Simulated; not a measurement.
# Sn8O23Ba8, r2SCAN: a self-consistent calculation at fixed positions

Program: an electronic-structure code (development build), plane waves with its own PAW datasets. The cell is a crystal's, with a point defect. It was generated, and needn't be a real material.

## Input

Lengths are in Å, energies in eV and positions fractional. Keys for the starting density, mixing and convergence are left out.

```yaml
crystal:
  lattice:
    - [8.22301865, 0.0, 0.0]
    - [0.0, 8.22301865, 0.0]
    - [0.0, 0.0, 8.22301865]
  atoms:
    - { symbol: Sn, position: [0.0, 0.0, 0.0] }
    - { symbol: Sn, position: [0.0, 0.0, 0.5] }
    - { symbol: Sn, position: [0.0, 0.5, 0.0] }
    - { symbol: Sn, position: [0.0, 0.5, 0.5] }
    - { symbol: Sn, position: [0.5, 0.0, 0.0] }
    - { symbol: Sn, position: [0.5, 0.0, 0.5] }
    - { symbol: Sn, position: [0.5, 0.5, 0.016718021], spin: 0.5 }
    - { symbol: Sn, position: [0.5, 0.5, 0.483281979], spin: 0.5 }
    - { symbol: O, position: [0.25, 0.0, 0.0] }
    - { symbol: O, position: [0.25, 0.0, 0.5] }
    - { symbol: O, position: [0.25, 0.5, 0.0] }
    - { symbol: O, position: [0.25, 0.5, 0.5] }
    - { symbol: O, position: [0.75, 0.0, 0.0] }
    - { symbol: O, position: [0.75, 0.0, 0.5] }
    - { symbol: O, position: [0.75, 0.5, 0.0] }
    - { symbol: O, position: [0.75, 0.5, 0.5] }
    - { symbol: O, position: [0.0, 0.25, 0.0] }
    - { symbol: O, position: [0.0, 0.25, 0.5] }
    - { symbol: O, position: [0.0, 0.75, 0.0] }
    - { symbol: O, position: [0.0, 0.75, 0.5] }
    - { symbol: O, position: [0.5, 0.25, 0.0] }
    - { symbol: O, position: [0.5, 0.25, 0.5] }
    - { symbol: O, position: [0.5, 0.75, 0.0] }
    - { symbol: O, position: [0.5, 0.75, 0.5] }
    - { symbol: O, position: [0.0, 0.0, 0.25] }
    - { symbol: O, position: [0.0, 0.0, 0.75] }
    - { symbol: O, position: [0.0, 0.5, 0.25] }
    - { symbol: O, position: [0.0, 0.5, 0.75] }
    - { symbol: O, position: [0.5, 0.0, 0.25] }
    - { symbol: O, position: [0.5, 0.0, 0.75] }
    - { symbol: O, position: [0.5, 0.5, 0.25] }
    - { symbol: Ba, position: [0.25, 0.25, 0.25] }
    - { symbol: Ba, position: [0.25, 0.25, 0.75] }
    - { symbol: Ba, position: [0.25, 0.75, 0.25] }
    - { symbol: Ba, position: [0.25, 0.75, 0.75] }
    - { symbol: Ba, position: [0.75, 0.25, 0.25] }
    - { symbol: Ba, position: [0.75, 0.25, 0.75] }
    - { symbol: Ba, position: [0.75, 0.75, 0.25] }
    - { symbol: Ba, position: [0.75, 0.75, 0.75] }
kpoints:
  mp_grid: { grid: [3, 3, 3], shift: [0.5, 0.5, 0.5] }
magnetization:
  spin_polarized: true
scf:
  occupations: { method: gaussian, width: 0.0326 }
hamiltonian:
  pseudopotentials: { kind: paw }
  xc: r2scan
basis:
  ecutwfc: 500
total_charge: 1
```

## Result

- Free energy: -109147.7420 eV per cell, -2798.6601 eV per atom (its zero depends on the PAW datasets)
- Energy extrapolated to zero smearing: -109147.7420 eV per cell
- Valence electrons: 329
- k-points at the start of the run: 6
- Spin: collinear

Electrons near each atom are the smooth valence density's integral over a sphere (radii in Å: Sn 1.40, O 0.95, Ba 1.40). The spheres may overlap, only waves up to 11 Å⁻¹ are summed, and the values aren't ionic charges. The spin moments are the program's own, from other spheres that don't overlap.

| Atom | Electrons | Spin moment, μB |
|---|---|---|
| Sn 1 | 12.71 | 0.00 |
| Sn 2 | 12.71 | 0.00 |
| Sn 3 | 12.71 | 0.01 |
| Sn 4 | 12.71 | 0.01 |
| Sn 5 | 12.71 | 0.01 |
| Sn 6 | 12.71 | 0.01 |
| Sn 7 | 12.75 | 0.02 |
| Sn 8 | 12.75 | 0.02 |
| O 9 | 5.77 | 0.00 |
| O 10 | 5.77 | 0.00 |
| O 11 | 5.75 | 0.03 |
| O 12 | 5.75 | 0.03 |
| O 13 | 5.77 | 0.00 |
| O 14 | 5.77 | 0.00 |
| O 15 | 5.75 | 0.03 |
| O 16 | 5.75 | 0.03 |
| O 17 | 5.77 | 0.00 |
| O 18 | 5.77 | 0.00 |
| O 19 | 5.77 | 0.00 |
| O 20 | 5.77 | 0.00 |
| O 21 | 5.75 | 0.03 |
| O 22 | 5.75 | 0.03 |
| O 23 | 5.75 | 0.03 |
| O 24 | 5.75 | 0.03 |
| O 25 | 5.76 | 0.00 |
| O 26 | 5.76 | 0.01 |
| O 27 | 5.76 | 0.01 |
| O 28 | 5.76 | 0.00 |
| O 29 | 5.76 | 0.01 |
| O 30 | 5.76 | 0.00 |
| O 31 | 5.89 | 0.00 |
| Ba 32 | 7.38 | 0.00 |
| Ba 33 | 7.37 | 0.01 |
| Ba 34 | 7.38 | 0.00 |
| Ba 35 | 7.37 | 0.01 |
| Ba 36 | 7.38 | 0.00 |
| Ba 37 | 7.37 | 0.01 |
| Ba 38 | 7.38 | 0.00 |
| Ba 39 | 7.37 | 0.01 |

Long-wave Fourier components of the smooth valence density, as its integral over the cell times exp(-iG·r), in electrons:

| h k l | d, Å | Re | Im |
|---|---|---|---|
| 0 0 1 | 8.223 | 0.00 | -8.52 |
| 0 1 0 | 8.223 | 5.98 | 0.00 |
| 1 0 0 | 8.223 | 5.98 | 0.00 |
| 0 1 1 | 5.815 | 0.00 | 8.08 |
| 0 1 -1 | 5.815 | 0.00 | -8.08 |
| 1 0 1 | 5.815 | 0.00 | 8.08 |
| 1 0 -1 | 5.815 | 0.00 | -8.08 |
| 1 1 0 | 5.815 | -5.73 | 0.00 |
| 1 -1 0 | 5.815 | -5.73 | 0.00 |
| 1 1 1 | 4.748 | 0.00 | -7.71 |
| 1 1 -1 | 4.748 | 0.00 | 7.71 |
| 1 -1 1 | 4.748 | 0.00 | -7.71 |
| 1 -1 -1 | 4.748 | 0.00 | 7.71 |
| 0 0 2 | 4.112 | 83.3 | 0.00 |

This state isn't known to be the ground state.
